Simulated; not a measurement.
# Ti4O6, PBE: a self-consistent calculation at fixed positions

Program: an electronic-structure code (development build), plane waves with its own PAW datasets. The cell is strained, with displaced atoms. It was generated, and needn't be a real material.

## Input

Lengths are in Å, energies in eV and positions fractional. Keys for the starting density, mixing and convergence are left out.

```yaml
crystal:
  lattice:
    - [5.38510433, 0.00018739, 0.01036249]
    - [2.94648455, 4.51106747, 0.01470734]
    - [2.95449659, 1.60381288, 4.22389676]
  atoms:
    - { symbol: Ti, position: [0.10233123, 0.09499624, 0.10371885], spin: 1.0 }
    - { symbol: Ti, position: [0.40234689, 0.39763213, 0.4053674], spin: 1.0 }
    - { symbol: Ti, position: [0.90644067, 0.89672843, 0.89757643], spin: 1.0 }
    - { symbol: Ti, position: [0.59615979, 0.59641997, 0.60430186], spin: 1.0 }
    - { symbol: O, position: [0.70531605, 0.79692517, 0.24961289] }
    - { symbol: O, position: [0.25084308, 0.70055458, 0.8002573] }
    - { symbol: O, position: [0.80529322, 0.24756262, 0.69172144] }
    - { symbol: O, position: [0.28826188, 0.20391436, 0.75010836] }
    - { symbol: O, position: [0.7519044, 0.2989571, 0.19780622] }
    - { symbol: O, position: [0.19450552, 0.74993023, 0.30513177] }
kpoints:
  mp_grid: { grid: [4, 4, 4], shift: [0.0, 0.5, 0.0] }
magnetization:
  spin_polarized: true
scf:
  occupations: { method: fermi_dirac }
hamiltonian:
  pseudopotentials: { kind: paw }
  xc: pbe
basis:
  ecutwfc: 420
```

## Result

- Free energy: -13383.9256 eV per cell, -1338.3926 eV per atom (its zero depends on the PAW datasets)
- Energy extrapolated to zero smearing: -13383.8932 eV per cell
- Valence electrons: 84
- k-points at the start of the run: 32
- Spin: collinear, with every site's spin moment under 0.01 μB

Electrons near each atom are the smooth valence density's integral over a sphere (radii in Å: Ti 1.40, O 0.95). The spheres may overlap, only waves up to 11 Å⁻¹ are summed, and the values aren't ionic charges.

| Atom | Electrons |
|---|---|
| Ti 1 | 15.91 |
| Ti 2 | 15.81 |
| Ti 3 | 15.87 |
| Ti 4 | 15.82 |
| O 5 | 6.38 |
| O 6 | 6.51 |
| O 7 | 6.40 |
| O 8 | 6.47 |
| O 9 | 6.40 |
| O 10 | 6.43 |

Long-wave Fourier components of the smooth valence density, as its integral over the cell times exp(-iG·r), in electrons:

| h k l | d, Å | Re | Im |
|---|---|---|---|
| 1 1 1 | 4.507 | -0.23 | 0.00 |
| 1 0 0 | 4.215 | 0.84 | -0.51 |
| 0 0 1 | 4.215 | -0.57 | 0.35 |
| 0 1 0 | 4.213 | -0.08 | 0.09 |
| 0 1 1 | 3.717 | 19.5 | 0.12 |
| 1 0 1 | 3.710 | 20.1 | -0.22 |
| 1 1 0 | 3.699 | 20.2 | -0.05 |
| 1 1 2 | 2.692 | -29.0 | 0.40 |
| 1 2 1 | 2.687 | -29.0 | -0.24 |
| 2 1 1 | 2.686 | -28.9 | -0.18 |
| 1 -1 0 | 2.564 | 17.7 | -0.58 |
| 1 0 -1 | 2.561 | 16.8 | 0.06 |
| 0 1 -1 | 2.558 | 17.3 | 1.04 |
| 1 2 2 | 2.313 | -0.60 | -0.47 |

This state isn't known to be the ground state.
